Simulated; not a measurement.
# Ge4, a composed functional: a self-consistent calculation at fixed positions

Program: an electronic-structure code (development build), plane waves with its own PAW datasets. The cell matches entry 7101738 of the Crystallography Open Database, at 1.043 times its volume per atom.

## Input

Lengths are in Å, energies in eV and positions fractional. Keys for the starting density, mixing and convergence are left out.

```yaml
crystal:
  lattice:
    - [0.0, 2.86239673, 2.86239673]
    - [2.86239673, 0.0, 2.86239673]
    - [2.86239673, 2.86239673, 0.0]
  atoms:
    - { symbol: Ge, position: [0.0, 0.0, 0.0] }
    - { symbol: Ge, position: [0.5, 0.0, 0.0] }
    - { symbol: Ge, position: [0.0, 0.0, 0.5] }
    - { symbol: Ge, position: [0.0, 0.5, 0.0] }
kpoints:
  mp_grid: { grid: [5, 5, 5], shift: [0.0, 0.0, 0.0] }
magnetization:
  spin_polarized: false
scf:
  occupations: { method: methfessel_paxton, width: 0.1463 }
  lower_state_search: "off"
hamiltonian:
  pseudopotentials: { kind: paw }
  xc: { exchange: b88, correlation: pbe }
basis:
  ecutwfc: 420
```

## Result

- Free energy: -17195.4873 eV per cell, -4298.8718 eV per atom (its zero depends on the PAW datasets)
- Energy extrapolated to zero smearing: -17195.4873 eV per cell
- Valence electrons: 56
- k-points at the start of the run: 10
- Spin: not polarised

Electrons near each atom are the smooth valence density's integral over a sphere (radii in Å: Ge 1.40). The spheres may overlap, only waves up to 11 Å⁻¹ are summed, and the values aren't ionic charges.

| Atom | Electrons |
|---|---|
| Ge 1 | 15.82 |
| Ge 2 | 15.82 |
| Ge 3 | 15.82 |
| Ge 4 | 15.82 |

Long-wave Fourier components of the smooth valence density, as its integral over the cell times exp(-iG·r), in electrons:

| h k l | d, Å | Re | Im |
|---|---|---|---|
| 0 0 1 | 3.305 | 20.6 | 0.00 |
| 0 1 0 | 3.305 | 20.6 | 0.00 |
| 1 0 0 | 3.305 | 20.6 | 0.00 |
| 1 1 1 | 3.305 | -20.6 | 0.00 |
| 0 1 -1 | 2.024 | 0.02 | 0.00 |
| 1 0 -1 | 2.024 | 0.02 | 0.00 |
| 1 1 2 | 2.024 | -0.02 | 0.00 |
| 1 -1 0 | 2.024 | 0.02 | 0.00 |
| 1 2 1 | 2.024 | -0.02 | 0.00 |
| 2 1 1 | 2.024 | -0.02 | 0.00 |
| 0 1 2 | 1.726 | 12.8 | 0.00 |
| 0 2 1 | 1.726 | 12.8 | 0.00 |
| 1 0 2 | 1.726 | 12.8 | 0.00 |
| 1 1 -1 | 1.726 | -12.8 | 0.00 |

This state isn't known to be the ground state.
